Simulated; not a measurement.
# Pb3Nd, PBE: a self-consistent calculation at fixed positions

Program: an electronic-structure code (development build), plane waves with its own PAW datasets. The cell is a known structure type with other elements put in, at an estimated volume. It was generated, and needn't be a real material.

## Input

Lengths are in Å, energies in eV and positions fractional. Keys for the starting density, mixing and convergence are left out.

```yaml
crystal:
  lattice:
    - [4.795619, 0.0, 0.0]
    - [0.0, 4.795619, 0.0]
    - [0.0, 0.0, 4.795619]
  atoms:
    - { symbol: Pb, position: [0.0, 0.5, 0.5] }
    - { symbol: Pb, position: [0.5, 0.0, 0.5] }
    - { symbol: Pb, position: [0.5, 0.5, 0.0] }
    - { symbol: Nd, position: [0.0, 0.0, 0.0] }
kpoints:
  mp_grid: { grid: [4, 4, 4], shift: [0.0, 0.0, 0.0] }
magnetization:
  spin_polarized: false
scf:
  occupations: { method: gaussian, width: 0.1536 }
  lower_state_search: "off"
hamiltonian:
  pseudopotentials: { kind: paw }
  xc: pbe
basis:
  ecutwfc: 420
```

## Result

- Free energy: -43049.9804 eV per cell, -10762.4951 eV per atom (its zero depends on the PAW datasets)
- Energy extrapolated to zero smearing: -43049.8708 eV per cell
- Valence electrons: 56
- k-points at the start of the run: 10
- Spin: not polarised

Electrons near each atom are the smooth valence density's integral over a sphere (radii in Å: Pb 1.40, Nd 1.40). The spheres may overlap, only waves up to 11 Å⁻¹ are summed, and the values aren't ionic charges.

| Atom | Electrons |
|---|---|
| Pb 1 | 12.09 |
| Pb 2 | 12.09 |
| Pb 3 | 12.09 |
| Nd 4 | 11.56 |

Long-wave Fourier components of the smooth valence density, as its integral over the cell times exp(-iG·r), in electrons:

| h k l | d, Å | Re | Im |
|---|---|---|---|
| 0 0 1 | 4.796 | -0.63 | 0.00 |
| 0 1 0 | 4.796 | -0.63 | 0.00 |
| 1 0 0 | 4.796 | -0.63 | 0.00 |
| 0 1 1 | 3.391 | -0.96 | 0.00 |
| 0 1 -1 | 3.391 | -0.96 | 0.00 |
| 1 0 1 | 3.391 | -0.96 | 0.00 |
| 1 0 -1 | 3.391 | -0.96 | 0.00 |
| 1 1 0 | 3.391 | -0.96 | 0.00 |
| 1 -1 0 | 3.391 | -0.96 | 0.00 |
| 1 1 1 | 2.769 | 26.3 | 0.00 |
| 1 1 -1 | 2.769 | 26.3 | 0.00 |
| 1 -1 1 | 2.769 | 26.3 | 0.00 |
| 1 -1 -1 | 2.769 | 26.3 | 0.00 |
| 0 0 2 | 2.398 | 21.7 | 0.00 |

This state isn't known to be the ground state.
